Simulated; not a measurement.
# Mn2C2O6, r2SCAN: a self-consistent calculation at fixed positions

Program: an electronic-structure code (development build), plane waves with its own PAW datasets. The cell is strained, with displaced atoms. It was generated, and needn't be a real material.

## Input

Lengths are in Å, energies in eV and positions fractional. Keys for the starting density, mixing and convergence are left out.

```yaml
crystal:
  lattice:
    - [4.636053, 0.050728, -0.050467]
    - [-2.274095, 3.954181, -0.02254]
    - [-2.358543, 1.240857, 5.132482]
  atoms:
    - { symbol: Mn, position: [0.020329, 0.982867, 0.00246] }
    - { symbol: Mn, position: [0.488788, 0.478977, 0.522427] }
    - { symbol: C, position: [0.2712, 0.737214, 0.765325] }
    - { symbol: C, position: [0.742281, 0.269665, 0.237262] }
    - { symbol: O, position: [0.510025, 0.748436, 0.751202] }
    - { symbol: O, position: [0.212713, 0.017471, 0.727343] }
    - { symbol: O, position: [0.954179, 0.52612, 0.715025] }
    - { symbol: O, position: [0.487981, 0.251179, 0.24734] }
    - { symbol: O, position: [0.765515, 0.946394, 0.267301] }
    - { symbol: O, position: [0.995052, 0.517781, 0.217583] }
kpoints:
  mp_grid: { grid: [5, 5, 4], shift: [0.5, 0.0, 0.0] }
magnetization:
  spin_polarized: false
scf:
  occupations: { method: cold, width: 0.1721 }
  lower_state_search: "off"
hamiltonian:
  pseudopotentials: { kind: paw }
  xc: r2scan
basis:
  ecutwfc: 500
```

## Result

- Free energy: -11714.1723 eV per cell, -1171.4172 eV per atom (its zero depends on the PAW datasets)
- Energy extrapolated to zero smearing: -11714.1871 eV per cell
- Valence electrons: 74
- k-points at the start of the run: 51
- Spin: not polarised

Electrons near each atom are the smooth valence density's integral over a sphere (radii in Å: Mn 1.40, C 1.06, O 0.95). The spheres may overlap, only waves up to 11 Å⁻¹ are summed, and the values aren't ionic charges.

| Atom | Electrons |
|---|---|
| Mn 1 | 14.46 |
| Mn 2 | 14.56 |
| C 3 | 6.54 |
| C 4 | 6.47 |
| O 5 | 6.27 |
| O 6 | 5.94 |
| O 7 | 6.03 |
| O 8 | 6.19 |
| O 9 | 5.76 |
| O 10 | 6.19 |

Long-wave Fourier components of the smooth valence density, as its integral over the cell times exp(-iG·r), in electrons:

| h k l | d, Å | Re | Im |
|---|---|---|---|
| 0 0 1 | 5.121 | -0.67 | 1.52 |
| 1 0 0 | 3.881 | 1.00 | -0.62 |
| 0 1 0 | 3.873 | -0.70 | 2.23 |
| 1 -1 -1 | 3.848 | -0.94 | -2.97 |
| 1 0 -1 | 3.623 | 9.62 | 0.67 |
| 1 -1 0 | 3.516 | 12.9 | -6.23 |
| 0 1 1 | 3.499 | 8.94 | 1.08 |
| 0 1 -1 | 2.796 | 28.8 | 3.46 |
| 1 -1 -2 | 2.769 | 29.6 | -0.83 |
| 1 0 1 | 2.743 | 29.3 | -2.03 |
| 0 0 2 | 2.561 | -7.85 | -6.54 |
| 1 0 -2 | 2.483 | 1.29 | -2.01 |
| 1 -1 1 | 2.422 | -0.88 | -0.07 |
| 0 1 2 | 2.405 | -0.41 | 3.16 |

This state isn't known to be the ground state.
